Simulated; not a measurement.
# SrBr2, PBE: a self-consistent calculation at fixed positions

Program: an electronic-structure code (development build), plane waves with its own PAW datasets. The cell is a known structure type with other elements put in, then strained and with its atoms displaced. It was generated, and needn't be a real material.

## Input

Lengths are in Å, energies in eV and positions fractional. Keys for the starting density, mixing and convergence are left out.

```yaml
crystal:
  lattice:
    - [-0.001241, 3.511029, 3.556194]
    - [3.549839, 0.006253, 3.5487]
    - [3.61102, 3.564717, -0.054929]
  atoms:
    - { symbol: Sr, position: [0.916206, 0.048265, 0.062619] }
    - { symbol: Br, position: [0.149672, 0.329425, 0.154438] }
    - { symbol: Br, position: [0.763077, 0.76828, 0.754276] }
kpoints:
  mp_grid: { grid: [5, 5, 4], shift: [0.0, 0.0, 0.0] }
magnetization:
  spin_polarized: false
scf:
  occupations: { method: fermi_dirac }
  lower_state_search: "off"
hamiltonian:
  pseudopotentials: { kind: paw }
  xc: pbe
basis:
  ecutwfc: 420
```

## Result

- Free energy: -9115.2702 eV per cell, -3038.4234 eV per atom (its zero depends on the PAW datasets)
- Energy extrapolated to zero smearing: -9115.2702 eV per cell
- Valence electrons: 24
- k-points at the start of the run: 51
- Spin: not polarised

Electrons near each atom are the smooth valence density's integral over a sphere (radii in Å: Sr 1.40, Br 1.40). The spheres may overlap, only waves up to 11 Å⁻¹ are summed, and the values aren't ionic charges.

| Atom | Electrons |
|---|---|
| Sr 1 | 8.15 |
| Br 2 | 6.29 |
| Br 3 | 6.22 |

Long-wave Fourier components of the smooth valence density, as its integral over the cell times exp(-iG·r), in electrons:

| h k l | d, Å | Re | Im |
|---|---|---|---|
| 0 0 1 | 4.182 | 8.49 | -1.64 |
| 1 0 0 | 4.098 | 8.37 | 3.97 |
| 1 1 1 | 4.097 | 2.17 | -2.08 |
| 0 1 0 | 4.088 | 4.35 | -1.36 |
| 0 1 1 | 3.580 | -3.37 | -3.48 |
| 1 1 0 | 3.579 | -2.16 | 1.48 |
| 1 0 1 | 3.534 | 0.44 | -2.47 |
| 1 0 -1 | 2.553 | 6.35 | 3.00 |
| 1 1 2 | 2.536 | 5.54 | -0.52 |
| 0 1 -1 | 2.531 | 6.57 | -1.61 |
| 1 2 1 | 2.510 | 6.85 | -1.79 |
| 2 1 1 | 2.498 | 5.60 | 2.57 |
| 1 -1 0 | 2.494 | 5.17 | 4.48 |
| 0 1 2 | 2.179 | 0.39 | -2.76 |

This state isn't known to be the ground state.
